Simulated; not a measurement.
# Al4Li4O8As, PBE: a self-consistent calculation at fixed positions

Program: an electronic-structure code (development build), plane waves with its own PAW datasets. The cell is a crystal's, with a point defect. It was generated, and needn't be a real material.

## Input

Lengths are in Å, energies in eV and positions fractional. Keys for the starting density, mixing and convergence are left out.

```yaml
crystal:
  lattice:
    - [5.26981, 0.007406, 0.039027]
    - [0.007406, 5.330849, -0.044729]
    - [0.04752, -0.054462, 6.479383]
  atoms:
    - { symbol: Al, position: [0.176668, 0.182587, 0.002056] }
    - { symbol: Al, position: [0.324206, 0.678695, 0.254101] }
    - { symbol: Al, position: [0.824831, 0.828157, 0.499616] }
    - { symbol: Al, position: [0.677753, 0.321443, 0.748637] }
    - { symbol: Li, position: [0.812765, 0.8141, 0.99899] }
    - { symbol: Li, position: [0.692526, 0.309381, 0.248902] }
    - { symbol: Li, position: [0.185414, 0.188849, 0.501302] }
    - { symbol: Li, position: [0.308216, 0.687033, 0.747694] }
    - { symbol: O, position: [0.208029, 0.833036, 0.020807] }
    - { symbol: O, position: [0.665401, 0.705321, 0.265819] }
    - { symbol: O, position: [0.789224, 0.167107, 0.520059] }
    - { symbol: O, position: [0.336166, 0.292792, 0.769224] }
    - { symbol: O, position: [0.706075, 0.660102, 0.726196] }
    - { symbol: O, position: [0.164271, 0.790431, 0.475892] }
    - { symbol: O, position: [0.283195, 0.33786, 0.231161] }
    - { symbol: O, position: [0.838011, 0.206835, 0.975399] }
    - { symbol: As, position: [0.51348, 0.530599, 0.488904] }
kpoints:
  mp_grid: { grid: [4, 4, 3], shift: [0.0, 0.0, 0.0] }
magnetization:
  spin_polarized: false
scf:
  occupations: { method: fermi_dirac }
  lower_state_search: "off"
hamiltonian:
  pseudopotentials: { kind: paw }
  xc: pbe
basis:
  ecutwfc: 420
```

## Result

- Free energy: -12373.0723 eV per cell, -727.8278 eV per atom (its zero depends on the PAW datasets)
- Energy extrapolated to zero smearing: -12373.0110 eV per cell
- Valence electrons: 87
- k-points at the start of the run: 26
- Spin: not polarised

Electrons near each atom are the smooth valence density's integral over a sphere (radii in Å: Al 1.40, Li 1.40, O 0.95, As 1.40). The spheres may overlap, only waves up to 11 Å⁻¹ are summed, and the values aren't ionic charges.

| Atom | Electrons |
|---|---|
| Al 1 | 3.79 |
| Al 2 | 4.56 |
| Al 3 | 3.98 |
| Al 4 | 4.25 |
| Li 5 | 3.26 |
| Li 6 | 3.60 |
| Li 7 | 3.38 |
| Li 8 | 3.63 |
| O 9 | 5.76 |
| O 10 | 5.86 |
| O 11 | 5.83 |
| O 12 | 5.80 |
| O 13 | 5.84 |
| O 14 | 5.86 |
| O 15 | 5.81 |
| O 16 | 5.80 |
| As 17 | 15.41 |

Long-wave Fourier components of the smooth valence density, as its integral over the cell times exp(-iG·r), in electrons:

| h k l | d, Å | Re | Im |
|---|---|---|---|
| 0 0 1 | 6.478 | -13.8 | -0.98 |
| 0 1 0 | 5.330 | -13.1 | 2.30 |
| 1 0 0 | 5.269 | -12.5 | 0.95 |
| 0 1 -1 | 4.151 | 9.83 | -4.44 |
| 1 0 1 | 4.118 | 10.4 | -2.04 |
| 0 1 1 | 4.082 | 13.9 | -2.68 |
| 1 0 -1 | 4.059 | 13.7 | -2.83 |
| 1 1 0 | 3.753 | 18.8 | -3.19 |
| 1 -1 0 | 3.742 | 18.2 | 1.60 |
| 1 -1 1 | 3.272 | -8.55 | -1.52 |
| 1 1 -1 | 3.249 | -10.1 | 1.73 |
| 1 1 1 | 3.245 | -10.7 | 0.76 |
| 0 0 2 | 3.239 | 10.8 | 1.46 |
| 1 -1 -1 | 3.209 | -12.1 | -0.25 |

This state isn't known to be the ground state.
